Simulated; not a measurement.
# Rb2PtCl6Br, r2SCAN: a self-consistent calculation at fixed positions

Program: an electronic-structure code (development build), plane waves with its own PAW datasets. The cell is a crystal's, with a point defect. It was generated, and needn't be a real material.

## Input

Lengths are in Å, energies in eV and positions fractional. Keys for the starting density, mixing and convergence are left out.

```yaml
crystal:
  lattice:
    - [-0.014367, 5.10748, 5.039629]
    - [5.128156, -0.001359, 5.026621]
    - [5.127211, 5.093527, -0.000414]
  atoms:
    - { symbol: Rb, position: [0.270401, 0.257378, 0.224764] }
    - { symbol: Rb, position: [0.75456, 0.725611, 0.749976] }
    - { symbol: Pt, position: [0.026301, 0.968496, 0.017405] }
    - { symbol: Cl, position: [0.723001, 0.219282, 0.264164] }
    - { symbol: Cl, position: [0.229468, 0.777235, 0.273763] }
    - { symbol: Cl, position: [0.241167, 0.759619, 0.741365] }
    - { symbol: Cl, position: [0.724663, 0.238361, 0.766202] }
    - { symbol: Cl, position: [0.186957, 0.250892, 0.767547] }
    - { symbol: Cl, position: [0.75978, 0.769923, 0.247024] }
    - { symbol: Br, position: [0.443255, 0.456024, 0.458677] }
kpoints:
  mp_grid: { grid: [3, 3, 3], shift: [0.5, 0.0, 0.5] }
magnetization:
  spin_polarized: false
scf:
  occupations: { method: fermi_dirac }
  lower_state_search: "off"
hamiltonian:
  pseudopotentials: { kind: paw }
  xc: r2scan
basis:
  ecutwfc: 500
```

## Result

- Free energy: -28395.1423 eV per cell, -2839.5142 eV per atom (its zero depends on the PAW datasets)
- Energy extrapolated to zero smearing: -28395.0872 eV per cell
- Valence electrons: 85
- k-points at the start of the run: 14
- Spin: not polarised

Electrons near each atom are the smooth valence density's integral over a sphere (radii in Å: Rb 1.40, Pt 1.40, Cl 1.28, Br 1.40). The spheres may overlap, only waves up to 11 Å⁻¹ are summed, and the values aren't ionic charges.

| Atom | Electrons |
|---|---|
| Rb 1 | 7.45 |
| Rb 2 | 7.44 |
| Pt 3 | 16.94 |
| Cl 4 | 6.26 |
| Cl 5 | 6.34 |
| Cl 6 | 6.20 |
| Cl 7 | 6.14 |
| Cl 8 | 6.36 |
| Cl 9 | 6.25 |
| Br 10 | 6.28 |

Long-wave Fourier components of the smooth valence density, as its integral over the cell times exp(-iG·r), in electrons:

| h k l | d, Å | Re | Im |
|---|---|---|---|
| 1 0 0 | 5.893 | 11.3 | -3.89 |
| 0 1 0 | 5.872 | 12.2 | 1.47 |
| 0 0 1 | 5.871 | 10.9 | -2.78 |
| 1 1 1 | 5.870 | 15.0 | -4.53 |
| 0 1 1 | 5.135 | 16.9 | -1.58 |
| 1 0 1 | 5.101 | 16.1 | 0.99 |
| 1 1 0 | 5.033 | 16.8 | 5.60 |
| 1 -1 0 | 3.624 | 16.5 | -5.62 |
| 1 1 2 | 3.614 | 15.2 | 2.45 |
| 1 0 -1 | 3.599 | 17.5 | -2.52 |
| 1 2 1 | 3.590 | 15.3 | 3.41 |
| 2 1 1 | 3.587 | 15.3 | -0.31 |
| 0 1 -1 | 3.578 | 16.6 | 3.74 |
| 1 -1 -1 | 3.094 | 10.5 | -1.48 |

This state isn't known to be the ground state.
